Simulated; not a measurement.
# Al2Ag2Te4, r2SCAN: a self-consistent calculation at fixed positions

Program: an electronic-structure code (development build), plane waves with its own PAW datasets. The cell matches entry 1509169 of the Crystallography Open Database, at 0.990 times its volume per atom.

## Input

Lengths are in Å, energies in eV and positions fractional. Keys for the starting density, mixing and convergence are left out.

```yaml
crystal:
  lattice:
    - [-3.13735186, 3.13735186, 5.89499245]
    - [3.13735186, -3.13735186, 5.89499245]
    - [3.13735186, 3.13735186, -5.89499245]
  atoms:
    - { symbol: Al, position: [0.5, 0.5, 0.0] }
    - { symbol: Al, position: [0.25, 0.75, 0.5] }
    - { symbol: Ag, position: [0.0, 0.0, 0.0] }
    - { symbol: Ag, position: [0.75, 0.25, 0.5] }
    - { symbol: Te, position: [0.375, 0.385, 0.51] }
    - { symbol: Te, position: [0.615, 0.125, 0.99] }
    - { symbol: Te, position: [0.875, 0.865, 0.49] }
    - { symbol: Te, position: [0.135, 0.625, 0.01] }
kpoints:
  mp_grid: { grid: [3, 3, 4], shift: [0.5, 0.5, 0.5] }
magnetization:
  spin_polarized: false
scf:
  occupations: { method: methfessel_paxton, width: 0.0158 }
  lower_state_search: "off"
hamiltonian:
  pseudopotentials: { kind: paw }
  xc: r2scan
basis:
  ecutwfc: 500
```

## Result

- Free energy: -44271.3112 eV per cell, -5533.9139 eV per atom (its zero depends on the PAW datasets)
- Energy extrapolated to zero smearing: -44271.3112 eV per cell
- Valence electrons: 108
- k-points at the start of the run: 12
- Spin: not polarised

Electrons near each atom are the smooth valence density's integral over a sphere (radii in Å: Al 1.40, Ag 1.40, Te 1.40). The spheres may overlap, only waves up to 11 Å⁻¹ are summed, and the values aren't ionic charges.

| Atom | Electrons |
|---|---|
| Al 1 | 2.05 |
| Al 2 | 2.05 |
| Ag 3 | 18.17 |
| Ag 4 | 18.17 |
| Te 5 | 14.27 |
| Te 6 | 14.27 |
| Te 7 | 14.27 |
| Te 8 | 14.27 |

Long-wave Fourier components of the smooth valence density, as its integral over the cell times exp(-iG·r), in electrons:

| h k l | d, Å | Re | Im |
|---|---|---|---|
| 0 1 0 | 5.539 | 13.7 | -13.7 |
| 0 1 -1 | 5.539 | 13.7 | 13.7 |
| 1 0 0 | 5.539 | 13.7 | 13.7 |
| 1 0 -1 | 5.539 | 13.7 | -13.7 |
| 0 2 -1 | 3.545 | 29.7 | -42.8 |
| 1 1 0 | 3.545 | 29.7 | 42.8 |
| 2 0 -1 | 3.545 | 29.7 | -42.8 |
| 1 1 -2 | 3.545 | 29.7 | 42.8 |
| 1 2 -1 | 3.331 | 13.9 | 13.9 |
| 1 2 -2 | 3.331 | 13.9 | -13.9 |
| 2 1 -2 | 3.331 | 13.9 | 13.9 |
| 2 1 -1 | 3.331 | 13.9 | -13.9 |
| 1 -1 1 | 3.137 | -11.8 | 0.00 |
| 1 -1 -1 | 3.137 | -11.8 | 0.00 |

This state isn't known to be the ground state.
